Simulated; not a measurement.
# NEr3In, PBE: a self-consistent calculation at fixed positions

Program: an electronic-structure code (development build), plane waves with its own PAW datasets. The cell matches entry 1533901 of the Crystallography Open Database, at 0.977 times its volume per atom.

## Input

Lengths are in Å, energies in eV and positions fractional. Keys for the starting density, mixing and convergence are left out.

```yaml
crystal:
  lattice:
    - [4.699525, 0.0, 0.0]
    - [0.0, 4.699525, 0.0]
    - [0.0, 0.0, 4.699525]
  atoms:
    - { symbol: "N", position: [0.5, 0.5, 0.5] }
    - { symbol: Er, position: [0.5, 0.5, 0.0] }
    - { symbol: Er, position: [0.0, 0.5, 0.5] }
    - { symbol: Er, position: [0.5, 0.0, 0.5] }
    - { symbol: In, position: [0.0, 0.0, 0.0] }
kpoints:
  mp_grid: { grid: [4, 4, 4], shift: [0.5, 0.5, 0.5] }
magnetization:
  spin_polarized: false
scf:
  occupations: { method: fermi_dirac }
  lower_state_search: "off"
hamiltonian:
  pseudopotentials: { kind: paw }
  xc: pbe
basis:
  ecutwfc: 420
```

## Result

- Free energy: -42244.2064 eV per cell, -8448.8413 eV per atom (its zero depends on the PAW datasets)
- Energy extrapolated to zero smearing: -42243.4185 eV per cell
- Valence electrons: 84
- k-points at the start of the run: 4
- Spin: not polarised

Electrons near each atom are the smooth valence density's integral over a sphere (radii in Å: N 1.02, Er 1.40, In 1.40). The spheres may overlap, only waves up to 11 Å⁻¹ are summed, and the values aren't ionic charges.

| Atom | Electrons |
|---|---|
| N 1 | 4.91 |
| Er 2 | 20.14 |
| Er 3 | 20.14 |
| Er 4 | 20.14 |
| In 5 | 11.61 |

Long-wave Fourier components of the smooth valence density, as its integral over the cell times exp(-iG·r), in electrons:

| h k l | d, Å | Re | Im |
|---|---|---|---|
| 0 0 1 | 4.699 | -12.2 | 0.00 |
| 0 1 0 | 4.699 | -12.2 | 0.00 |
| 1 0 0 | 4.699 | -12.2 | 0.00 |
| 0 1 1 | 3.323 | -3.42 | 0.00 |
| 0 1 -1 | 3.323 | -3.42 | 0.00 |
| 1 0 1 | 3.323 | -3.42 | 0.00 |
| 1 0 -1 | 3.323 | -3.42 | 0.00 |
| 1 1 0 | 3.323 | -3.42 | 0.00 |
| 1 -1 0 | 3.323 | -3.42 | 0.00 |
| 1 1 1 | 2.713 | 44.3 | 0.00 |
| 1 1 -1 | 2.713 | 44.3 | 0.00 |
| 1 -1 1 | 2.713 | 44.3 | 0.00 |
| 1 -1 -1 | 2.713 | 44.3 | 0.00 |
| 0 0 2 | 2.350 | 44.8 | 0.00 |

This state isn't known to be the ground state.
